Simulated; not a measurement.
# Pt2Si2Yb, a composed functional: a self-consistent calculation at fixed positions

Program: an electronic-structure code (development build), plane waves with its own PAW datasets. The cell is a known structure type with other elements put in, at an estimated volume. It was generated, and needn't be a real material.

## Input

Lengths are in Å, energies in eV and positions fractional. Keys for the starting density, mixing and convergence are left out.

```yaml
crystal:
  lattice:
    - [0.0, 4.15417991, 0.0]
    - [4.15417991, 0.0, 0.0]
    - [2.07709046, 2.07709046, -4.97104899]
  atoms:
    - { symbol: Pt, position: [0.75, 0.25, 0.5] }
    - { symbol: Pt, position: [0.25, 0.75, 0.5] }
    - { symbol: Si, position: [0.37, 0.37, 0.26] }
    - { symbol: Si, position: [0.63, 0.63, 0.74] }
    - { symbol: Yb, position: [0.0, 0.0, 0.0] }
kpoints:
  mp_grid: { grid: [5, 5, 4], shift: [0.5, 0.5, 0.0] }
magnetization:
  spin_polarized: false
scf:
  occupations: { method: fermi_dirac, width: 0.1049 }
  lower_state_search: standard
hamiltonian:
  pseudopotentials: { kind: paw }
  xc: { exchange: r2scan, correlation: pbe }
basis:
  ecutwfc: 500
```

## Result

- Free energy: -40156.1791 eV per cell, -8031.2358 eV per atom (its zero depends on the PAW datasets)
- Energy extrapolated to zero smearing: -40156.0830 eV per cell
- Valence electrons: 68
- k-points at the start of the run: 33
- Spin: not polarised

Electrons near each atom are the smooth valence density's integral over a sphere (radii in Å: Pt 1.40, Si 1.40, Yb 1.40). The spheres may overlap, only waves up to 11 Å⁻¹ are summed, and the values aren't ionic charges.

| Atom | Electrons |
|---|---|
| Pt 1 | 17.36 |
| Pt 2 | 17.36 |
| Si 3 | 3.91 |
| Si 4 | 3.91 |
| Yb 5 | 21.98 |

Long-wave Fourier components of the smooth valence density, as its integral over the cell times exp(-iG·r), in electrons:

| h k l | d, Å | Re | Im |
|---|---|---|---|
| 0 0 1 | 4.971 | -9.56 | 0.00 |
| 0 1 0 | 3.833 | 16.1 | 0.00 |
| 0 1 1 | 3.833 | 16.1 | 0.00 |
| 1 0 0 | 3.833 | 16.1 | 0.00 |
| 1 0 1 | 3.833 | 16.1 | 0.00 |
| 1 -1 0 | 2.937 | -3.20 | 0.00 |
| 1 1 1 | 2.937 | -3.21 | 0.00 |
| 0 1 2 | 2.591 | 15.9 | 0.00 |
| 0 1 -1 | 2.591 | 15.9 | 0.00 |
| 1 0 2 | 2.591 | 15.9 | 0.00 |
| 1 0 -1 | 2.591 | 15.9 | 0.00 |
| 1 1 0 | 2.529 | 32.7 | 0.00 |
| 1 1 2 | 2.529 | 32.7 | 0.00 |
| 1 -1 1 | 2.529 | 32.7 | 0.00 |

This state isn't known to be the ground state.
